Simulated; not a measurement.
# COF2, PBE: a self-consistent calculation at fixed positions

Program: an electronic-structure code (development build), plane waves with its own PAW datasets. The system is an isolated atom, molecule or cluster in a periodic box.

## Input

Lengths are in Å, energies in eV and positions fractional. Keys for the starting density, mixing and convergence are left out.

```yaml
crystal:
  lattice:
    - [11.856119, 0.0, 0.0]
    - [0.0, 11.569483, 0.0]
    - [0.0, 0.0, 11.159359]
  atoms:
    - { symbol: C, position: [0.46923496, 0.513572016, 0.486117049] }
    - { symbol: O, position: [0.422289492, 0.425028318, 0.44064878] }
    - { symbol: F, position: [0.585247249, 0.527377712, 0.462074342] }
    - { symbol: F, position: [0.414752751, 0.574971682, 0.55935122] }
kpoints:
  mp_grid: { grid: [1, 1, 1], shift: [0.0, 0.0, 0.0] }
magnetization:
  spin_polarized: false
scf:
  occupations: { method: gaussian, width: 0.0824 }
  lower_state_search: "off"
hamiltonian:
  pseudopotentials: { kind: paw }
  xc: pbe
basis:
  ecutwfc: 420
```

## Result

- Free energy: -2432.4085 eV per cell, -608.1021 eV per atom (its zero depends on the PAW datasets)
- Energy extrapolated to zero smearing: -2432.4085 eV per cell
- Valence electrons: 24
- k-points at the start of the run: 1
- Spin: not polarised

Electrons near each atom are the smooth valence density's integral over a sphere (radii in Å: C 1.06, O 0.95, F 0.96). The spheres may overlap, only waves up to 11 Å⁻¹ are summed, and the values aren't ionic charges.

| Atom | Electrons |
|---|---|
| C 1 | 5.68 |
| O 2 | 5.83 |
| F 3 | 6.74 |
| F 4 | 6.89 |

Long-wave Fourier components of the smooth valence density, as its integral over the cell times exp(-iG·r), in electrons:

| h k l | d, Å | Re | Im |
|---|---|---|---|
| 1 0 0 | 11.856 | -20.7 | -3.51 |
| 0 1 0 | 11.569 | -21.9 | 1.79 |
| 0 0 1 | 11.159 | -22.3 | -1.69 |
| 1 1 0 | 8.280 | 18.6 | 1.29 |
| 1 -1 0 | 8.280 | 19.1 | 4.27 |
| 1 0 1 | 8.126 | 20.2 | 4.57 |
| 1 0 -1 | 8.126 | 18.2 | 1.58 |
| 0 1 1 | 8.032 | 18.5 | -0.07 |
| 0 1 -1 | 8.032 | 22.2 | -3.35 |
| 1 1 1 | 6.650 | -16.7 | -1.29 |
| 1 1 -1 | 6.650 | -17.9 | -0.69 |
| 1 -1 1 | 6.650 | -20.3 | -6.44 |
| 1 -1 -1 | 6.650 | -15.3 | -1.24 |
| 2 0 0 | 5.928 | 12.3 | 5.81 |

This state isn't known to be the ground state.
